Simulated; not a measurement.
# Nd2Ag2Sn2, PBE +U: a self-consistent calculation at fixed positions

Program: an electronic-structure code (development build), plane waves with its own PAW datasets. The cell is a known structure type with other elements put in, at an estimated volume. It was generated, and needn't be a real material.

## Input

Lengths are in Å, energies in eV and positions fractional. Keys for the starting density, mixing and convergence are left out.

```yaml
crystal:
  lattice:
    - [2.39844172, 4.15422305, 0.0]
    - [-2.39844172, 4.15422305, 0.0]
    - [0.0, 0.0, 7.51258665]
  atoms:
    - { symbol: Nd, position: [0.0, 0.0, 0.0] }
    - { symbol: Nd, position: [0.0, 0.0, 0.5] }
    - { symbol: Ag, position: [0.3333, 0.3334, 0.6907] }
    - { symbol: Ag, position: [0.6666, 0.6667, 0.1907] }
    - { symbol: Sn, position: [0.3333, 0.3334, 0.2802] }
    - { symbol: Sn, position: [0.6666, 0.6667, 0.7802] }
kpoints:
  mp_grid: { grid: [4, 4, 3], shift: [0.0, 0.0, 0.0] }
magnetization:
  spin_polarized: true
scf:
  occupations: { method: fermi_dirac }
hamiltonian:
  pseudopotentials: { kind: paw }
  xc: pbe
  hubbard:
    projectors: all-electron-ortho-atomic
    sites: [{ species: Nd, l: f, u_eff: 5.26 }]
basis:
  ecutwfc: 420
```

## Result

- Free energy: -41893.7656 eV per cell, -6982.2943 eV per atom (its zero depends on the PAW datasets)
- Energy extrapolated to zero smearing: -41893.7421 eV per cell
- Valence electrons: 94
- k-points at the start of the run: 17
- Spin: collinear
- Total spin moment of the cell: about 6.1 μB

Electrons near each atom are the smooth valence density's integral over a sphere (radii in Å: Nd 1.40, Ag 1.40, Sn 1.40). The spheres may overlap, only waves up to 11 Å⁻¹ are summed, and the values aren't ionic charges. The spin moments are the program's own, from other spheres that don't overlap.

| Atom | Electrons | Spin moment, μB |
|---|---|---|
| Nd 1 | 11.44 | 3.04 |
| Nd 2 | 11.44 | 3.04 |
| Ag 3 | 18.14 | -0.01 |
| Ag 4 | 18.14 | -0.01 |
| Sn 5 | 12.37 | -0.03 |
| Sn 6 | 12.37 | -0.03 |

Long-wave Fourier components of the smooth valence density, as its integral over the cell times exp(-iG·r), in electrons:

| h k l | d, Å | Re | Im |
|---|---|---|---|
| 1 1 0 | 4.154 | -7.54 | 0.00 |
| 0 1 0 | 4.154 | -7.55 | 0.01 |
| 1 0 0 | 4.154 | -7.55 | -0.01 |
| 0 0 2 | 3.756 | -22.8 | -12.5 |
| 1 1 1 | 3.635 | -6.84 | -12.1 |
| 1 1 -1 | 3.635 | 6.84 | -12.1 |
| 0 1 1 | 3.635 | 6.84 | 12.1 |
| 0 1 -1 | 3.635 | -6.83 | 12.1 |
| 1 0 1 | 3.635 | 6.83 | 12.1 |
| 1 0 -1 | 3.635 | -6.84 | 12.1 |
| 1 1 2 | 2.786 | 27.5 | 5.23 |
| 1 1 -2 | 2.786 | 27.5 | -5.23 |
| 0 1 2 | 2.786 | 27.5 | 5.22 |
| 0 1 -2 | 2.786 | 27.5 | -5.23 |

This state isn't known to be the ground state. An open f shell has many self-consistent states, and a run often ends in a higher one.
